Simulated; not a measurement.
# Bi4P6Be2, PBEsol with spin-orbit coupling: a self-consistent calculation at fixed positions

Program: an electronic-structure code (development build), plane waves with its own PAW datasets. The cell is a known structure type with other elements put in, then strained and with its atoms displaced. It was generated, and needn't be a real material.

## Input

Lengths are in Å, energies in eV and positions fractional. Keys for the starting density, mixing and convergence are left out.

```yaml
crystal:
  lattice:
    - [4.118536, 4.418102, 0.184929]
    - [4.063836, -4.369582, -0.066503]
    - [1.34311, -0.199048, -7.111997]
  atoms:
    - { symbol: Bi, position: [0.149002, 0.850956, 0.00138] }
    - { symbol: Bi, position: [0.852178, 0.144966, 0.494566] }
    - { symbol: Bi, position: [0.633301, 0.348167, 0.919715] }
    - { symbol: Bi, position: [0.342779, 0.639927, 0.41737] }
    - { symbol: P, position: [0.16875, 0.068008, 0.681028] }
    - { symbol: P, position: [0.073604, 0.160084, 0.182528] }
    - { symbol: P, position: [0.039367, 0.447363, 0.966495] }
    - { symbol: P, position: [0.451763, 0.036663, 0.45782] }
    - { symbol: P, position: [0.407214, 0.320566, 0.238816] }
    - { symbol: P, position: [0.310887, 0.411485, 0.737817] }
    - { symbol: Be, position: [0.593739, 0.905682, 0.009735] }
    - { symbol: Be, position: [0.911919, 0.602919, 0.501858] }
kpoints:
  mp_grid: { grid: [3, 3, 3], shift: [0.5, 0.5, 0.5] }
magnetization:
  noncollinear: true
  spin_orbit: true
scf:
  occupations: { method: fermi_dirac, width: 0.0891 }
hamiltonian:
  pseudopotentials: { kind: paw_fr }
  xc: pbesol
basis:
  ecutwfc: 420
```

## Result

- Free energy: -53741.5458 eV per cell, -4478.4621 eV per atom (its zero depends on the PAW datasets)
- Energy extrapolated to zero smearing: -53741.4857 eV per cell
- Valence electrons: 94
- k-points at the start of the run: 14
- Spin: spinor wavefunctions, with every site's spin moment under 0.01 μB

Electrons near each atom are the smooth valence density's integral over a sphere (radii in Å: Bi 1.40, P 1.39, Be 1.31). The spheres may overlap, only waves up to 11 Å⁻¹ are summed, and the values aren't ionic charges.

| Atom | Electrons |
|---|---|
| Bi 1 | 13.13 |
| Bi 2 | 13.10 |
| Bi 3 | 13.10 |
| Bi 4 | 13.14 |
| P 5 | 4.84 |
| P 6 | 4.92 |
| P 7 | 4.87 |
| P 8 | 4.89 |
| P 9 | 4.87 |
| P 10 | 4.84 |
| Be 11 | 1.32 |
| Be 12 | 1.31 |

Long-wave Fourier components of the smooth valence density, as its integral over the cell times exp(-iG·r), in electrons:

| h k l | d, Å | Re | Im |
|---|---|---|---|
| 0 0 1 | 7.122 | 0.10 | -1.04 |
| 1 0 0 | 6.003 | 0.40 | -12.4 |
| 0 1 0 | 5.872 | 0.65 | -11.0 |
| 0 1 1 | 4.946 | 1.66 | -0.39 |
| 1 0 1 | 4.806 | -2.68 | -0.69 |
| 1 0 -1 | 4.402 | 9.05 | -2.55 |
| 1 -1 0 | 4.388 | -7.33 | 0.00 |
| 0 1 -1 | 4.205 | -9.72 | 2.83 |
| 1 1 0 | 4.030 | 32.9 | 2.06 |
| 1 -1 -1 | 3.836 | -8.39 | -30.6 |
| 1 1 1 | 3.799 | 0.05 | -0.71 |
| 1 -1 1 | 3.644 | 8.74 | -28.9 |
| 0 0 2 | 3.561 | 26.1 | 14.1 |
| 0 1 2 | 3.293 | 4.59 | -6.37 |

This state isn't known to be the ground state.
